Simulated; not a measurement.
# Bi4O10Ge2, LDA: a self-consistent calculation at fixed positions

Program: an electronic-structure code (development build), plane waves with its own PAW datasets. The cell is a slab in vacuum. It was generated, and needn't be a real material.

## Input

Lengths are in Å, energies in eV and positions fractional. Keys for the starting density, mixing and convergence are left out.

```yaml
crystal:
  lattice:
    - [8.088309, 0.0, 0.0]
    - [0.012456, 5.253325, 0.0]
    - [0.0, 0.0, 21.18758682]
  atoms:
    - { symbol: Bi, position: [0.283677, 0.752515, 0.44182493] }
    - { symbol: Bi, position: [0.556994, 0.240123, 0.50283441] }
    - { symbol: Bi, position: [0.491565, 0.725216, 0.59957497] }
    - { symbol: Bi, position: [0.184802, 0.255577, 0.58115556] }
    - { symbol: O, position: [0.888975, 0.447533, 0.4879099] }
    - { symbol: O, position: [0.971881, 0.965447, 0.43778978] }
    - { symbol: O, position: [0.182448, 0.340294, 0.41367771] }
    - { symbol: O, position: [0.66652, 0.84728, 0.51615726] }
    - { symbol: O, position: [0.618866, 0.336655, 0.59472844] }
    - { symbol: O, position: [0.053587, 0.81305, 0.56812974] }
    - { symbol: Ge, position: [0.881391, 0.770374, 0.51024182] }
    - { symbol: Ge, position: [0.980574, 0.254951, 0.42306897] }
    - { symbol: O, position: [0.389179, 0.559061, 0.5323939] }
    - { symbol: O, position: [0.45376, 0.99844, 0.40767575] }
    - { symbol: O, position: [0.505308, 0.488561, 0.40042503] }
    - { symbol: O, position: [0.373644, 0.036881, 0.52610103] }
kpoints:
  mp_grid: { grid: [3, 4, 1], shift: [0.0, 0.0, 0.0] }
magnetization:
  spin_polarized: false
scf:
  occupations: { method: fermi_dirac }
hamiltonian:
  pseudopotentials: { kind: paw }
  xc: lda
basis:
  ecutwfc: 420
```

## Result

- Free energy: -62310.2964 eV per cell, -3894.3935 eV per atom (its zero depends on the PAW datasets)
- Energy extrapolated to zero smearing: -62310.1376 eV per cell
- Valence electrons: 148
- k-points at the start of the run: 7
- Spin: not polarised

Electrons near each atom are the smooth valence density's integral over a sphere (radii in Å: Bi 1.40, O 0.95, Ge 1.40). The spheres may overlap, only waves up to 11 Å⁻¹ are summed, and the values aren't ionic charges.

| Atom | Electrons |
|---|---|
| Bi 1 | 12.79 |
| Bi 2 | 13.20 |
| Bi 3 | 13.06 |
| Bi 4 | 12.62 |
| O 5 | 5.71 |
| O 6 | 5.88 |
| O 7 | 5.62 |
| O 8 | 5.66 |
| O 9 | 5.56 |
| O 10 | 5.50 |
| Ge 11 | 14.09 |
| Ge 12 | 15.00 |
| O 13 | 5.81 |
| O 14 | 5.46 |
| O 15 | 5.27 |
| O 16 | 5.77 |

Long-wave Fourier components of the smooth valence density, as its integral over the cell times exp(-iG·r), in electrons:

| h k l | d, Å | Re | Im |
|---|---|---|---|
| 0 0 1 | 21.188 | -134 | 1.15 |
| 0 0 2 | 10.594 | 96.7 | -1.08 |
| 1 0 0 | 8.088 | -10.2 | -13.7 |
| 1 0 1 | 7.556 | 6.15 | 1.98 |
| 1 0 -1 | 7.556 | 9.42 | 19.4 |
| 0 0 3 | 7.062 | -49.7 | -0.28 |
| 1 0 2 | 6.429 | 0.87 | 12.1 |
| 1 0 -2 | 6.429 | -4.91 | -17.4 |
| 1 0 3 | 5.320 | -6.84 | -24.5 |
| 1 0 -3 | 5.320 | 0.02 | 8.85 |
| 0 0 4 | 5.297 | 7.79 | 1.64 |
| 0 1 0 | 5.253 | -0.36 | -0.45 |
| 0 1 1 | 5.099 | -5.82 | -1.95 |
| 0 1 -1 | 5.099 | 4.72 | 1.03 |

This state isn't known to be the ground state.
